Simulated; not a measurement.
# O4Zr2, Hartree-Fock: a self-consistent calculation at fixed positions

Program: an electronic-structure code (development build), plane waves with its own PAW datasets. The cell is strained, with displaced atoms. It was generated, and needn't be a real material.

## Input

Lengths are in Å, energies in eV and positions fractional. Keys for the starting density, mixing and convergence are left out.

```yaml
crystal:
  lattice:
    - [3.57777874, 0.07403515, 0.05948476]
    - [0.07403515, 3.59668751, 0.05629288]
    - [0.08582158, 0.08121649, 5.09924939]
  atoms:
    - { symbol: O, position: [0.9758663, 0.50374079, 0.03270791] }
    - { symbol: O, position: [0.02145666, 0.51669002, 0.54043461] }
    - { symbol: O, position: [0.49762474, 0.99529713, 0.44714421] }
    - { symbol: O, position: [0.50906556, 0.02776785, 0.95166193] }
    - { symbol: Zr, position: [0.9660394, 0.99112415, 0.99725438] }
    - { symbol: Zr, position: [0.53319957, 0.48953928, 0.49016454] }
kpoints:
  mp_grid: { grid: [3, 3, 2], shift: [0, 0, 0] }
magnetization:
  spin_polarized: false
scf:
  occupations: { method: fermi_dirac, width: 0.0656 }
hamiltonian:
  pseudopotentials: { kind: paw }
  xc: hf
basis:
  ecutwfc: 420
```

## Result

The hybrid ran on the mesh above. Its free energy and density were then corrected to a 5×5×4 mesh, by adding the change that a PBE run showed between the two meshes.

- Free energy: -10513.6109 eV per cell, -1752.2685 eV per atom (its zero depends on the PAW datasets)
- Valence electrons: 48
- k-points at the start of the run: 10
- Spin: not polarised

Electrons near each atom are the smooth valence density's integral over a sphere (radii in Å: O 0.95, Zr 1.40). The spheres may overlap, only waves up to 11 Å⁻¹ are summed, and the values aren't ionic charges.

| Atom | Electrons |
|---|---|
| O 1 | 6.21 |
| O 2 | 6.20 |
| O 3 | 6.19 |
| O 4 | 6.26 |
| Zr 5 | 12.08 |
| Zr 6 | 11.74 |

Long-wave Fourier components of the smooth valence density, as its integral over the cell times exp(-iG·r), in electrons:

| h k l | d, Å | Re | Im |
|---|---|---|---|
| 0 0 1 | 5.095 | 0.15 | -0.29 |
| 0 1 0 | 3.593 | -0.03 | -0.15 |
| 1 0 0 | 3.574 | -0.06 | 3.19 |
| 0 1 1 | 2.980 | 11.5 | -0.47 |
| 1 0 1 | 2.972 | 11.5 | 2.44 |
| 0 1 -1 | 2.895 | 10.9 | -0.64 |
| 1 0 -1 | 2.882 | 10.6 | 0.85 |
| 1 1 0 | 2.587 | -7.33 | 1.86 |
| 0 0 2 | 2.548 | 24.2 | 2.05 |
| 1 -1 0 | 2.484 | -7.39 | -1.54 |
| 1 1 1 | 2.350 | -0.84 | 1.15 |
| 1 1 -1 | 2.265 | 0.56 | 1.50 |
| 1 -1 1 | 2.234 | 0.01 | 0.23 |
| 1 -1 -1 | 2.232 | 0.22 | 0.72 |

This state isn't known to be the ground state.
